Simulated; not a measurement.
# Zr2Te2B2, a composed functional: a self-consistent calculation at fixed positions

Program: an electronic-structure code (development build), plane waves with its own PAW datasets. The cell is a known structure type with other elements put in, then strained and with its atoms displaced. It was generated, and needn't be a real material.

## Input

Lengths are in Å, energies in eV and positions fractional. Keys for the starting density, mixing and convergence are left out.

```yaml
crystal:
  lattice:
    - [3.575306, 0.006078, -0.009293]
    - [0.006078, 3.57355, 0.035142]
    - [-0.020867, 0.078909, 7.836792]
  atoms:
    - { symbol: Zr, position: [0.045018, 0.324745, 0.244333] }
    - { symbol: Zr, position: [0.516274, 0.944377, 0.692048] }
    - { symbol: Te, position: [0.990733, 0.490596, 0.626007] }
    - { symbol: Te, position: [0.545839, 0.998078, 0.384047] }
    - { symbol: B, position: [0.044146, 0.048649, 0.018395] }
    - { symbol: B, position: [0.489089, 0.522487, 0.964119] }
kpoints:
  mp_grid: { grid: [5, 5, 3], shift: [0.0, 0.0, 0.0] }
magnetization:
  spin_polarized: false
scf:
  occupations: { method: methfessel_paxton, width: 0.0303 }
  lower_state_search: "off"
hamiltonian:
  pseudopotentials: { kind: paw }
  xc: { exchange: pbe, correlation: lyp }
basis:
  ecutwfc: 420
```

## Result

- Free energy: -22617.5497 eV per cell, -3769.5916 eV per atom (its zero depends on the PAW datasets)
- Energy extrapolated to zero smearing: -22617.5494 eV per cell
- Valence electrons: 62
- k-points at the start of the run: 38
- Spin: not polarised

Electrons near each atom are the smooth valence density's integral over a sphere (radii in Å: Zr 1.40, Te 1.40, B 1.15). The spheres may overlap, only waves up to 11 Å⁻¹ are summed, and the values aren't ionic charges.

| Atom | Electrons |
|---|---|
| Zr 1 | 10.81 |
| Zr 2 | 10.86 |
| Te 3 | 14.79 |
| Te 4 | 14.97 |
| B 5 | 2.53 |
| B 6 | 2.25 |

Long-wave Fourier components of the smooth valence density, as its integral over the cell times exp(-iG·r), in electrons:

| h k l | d, Å | Re | Im |
|---|---|---|---|
| 0 0 1 | 7.836 | -19.2 | 0.25 |
| 0 0 2 | 3.918 | -8.85 | -5.48 |
| 1 0 0 | 3.575 | 0.15 | 1.83 |
| 0 1 0 | 3.573 | 3.60 | -4.75 |
| 0 1 1 | 3.276 | -10.5 | -6.76 |
| 1 0 -1 | 3.259 | 3.79 | -4.00 |
| 1 0 1 | 3.246 | 1.73 | -2.76 |
| 0 1 -1 | 3.227 | 4.85 | 4.81 |
| 0 1 2 | 2.667 | -0.08 | 16.0 |
| 1 0 -2 | 2.648 | -0.42 | 15.0 |
| 1 0 2 | 2.634 | -3.71 | -13.0 |
| 0 1 -2 | 2.614 | -0.25 | -9.71 |
| 0 0 3 | 2.612 | 16.4 | 1.86 |
| 1 1 0 | 2.532 | -21.9 | -4.11 |

This state isn't known to be the ground state.
